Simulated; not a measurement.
# C2Se4, a composed functional: a self-consistent calculation at fixed positions

Program: an electronic-structure code (development build), plane waves with its own PAW datasets. The cell is a known structure type with other elements put in, then strained and with its atoms displaced. It was generated, and needn't be a real material.

## Input

Lengths are in Å, energies in eV and positions fractional. Keys for the starting density, mixing and convergence are left out.

```yaml
crystal:
  lattice:
    - [3.394759, 3.023141, 0.028156]
    - [3.397348, -3.026107, 0.038418]
    - [-0.093337, 0.016478, -9.579328]
  atoms:
    - { symbol: C, position: [0.004273, 0.97481, 0.497691] }
    - { symbol: C, position: [0.512209, 0.449518, 0.00516] }
    - { symbol: Se, position: [0.18476, 0.778558, 0.867942] }
    - { symbol: Se, position: [0.305057, 0.690514, 0.366734] }
    - { symbol: Se, position: [0.798429, 0.152895, 0.139762] }
    - { symbol: Se, position: [0.693567, 0.288553, 0.641737] }
kpoints:
  mp_grid: { grid: [4, 4, 2], shift: [0.5, 0.5, 0.5] }
magnetization:
  spin_polarized: false
scf:
  occupations: { method: fermi_dirac, width: 0.0123 }
  lower_state_search: "off"
hamiltonian:
  pseudopotentials: { kind: paw }
  xc:
    exchange: { pbe: { weight: 1.0, kappa: 0.579, mu: 0.2104 } }
    correlation: lyp
basis:
  ecutwfc: 420
```

## Result

- Free energy: -22328.0817 eV per cell, -3721.3470 eV per atom (its zero depends on the PAW datasets)
- Energy extrapolated to zero smearing: -22328.0817 eV per cell
- Valence electrons: 72
- k-points at the start of the run: 16
- Spin: not polarised

Electrons near each atom are the smooth valence density's integral over a sphere (radii in Å: C 1.06, Se 1.40). The spheres may overlap, only waves up to 11 Å⁻¹ are summed, and the values aren't ionic charges.

| Atom | Electrons |
|---|---|
| C 1 | 3.06 |
| C 2 | 3.04 |
| Se 3 | 14.48 |
| Se 4 | 14.58 |
| Se 5 | 14.57 |
| Se 6 | 14.50 |

Long-wave Fourier components of the smooth valence density, as its integral over the cell times exp(-iG·r), in electrons:

| h k l | d, Å | Re | Im |
|---|---|---|---|
| 0 0 1 | 9.578 | 0.23 | -0.10 |
| 0 0 2 | 4.789 | -1.58 | 0.28 |
| 0 1 0 | 4.519 | 2.04 | 1.16 |
| 1 0 0 | 4.515 | 0.17 | 0.57 |
| 0 1 -1 | 4.112 | 4.62 | 3.11 |
| 1 0 -1 | 4.101 | 6.06 | 0.05 |
| 1 0 1 | 4.068 | 5.63 | 1.29 |
| 0 1 1 | 4.063 | 6.80 | -2.48 |
| 1 1 0 | 3.396 | 49.7 | 8.58 |
| 0 1 -2 | 3.312 | 41.7 | 7.26 |
| 1 0 -2 | 3.303 | -42.1 | -3.50 |
| 1 0 2 | 3.268 | 42.3 | -0.64 |
| 0 1 2 | 3.261 | -41.9 | -4.01 |
| 1 1 -1 | 3.220 | -0.36 | 3.12 |

This state isn't known to be the ground state.
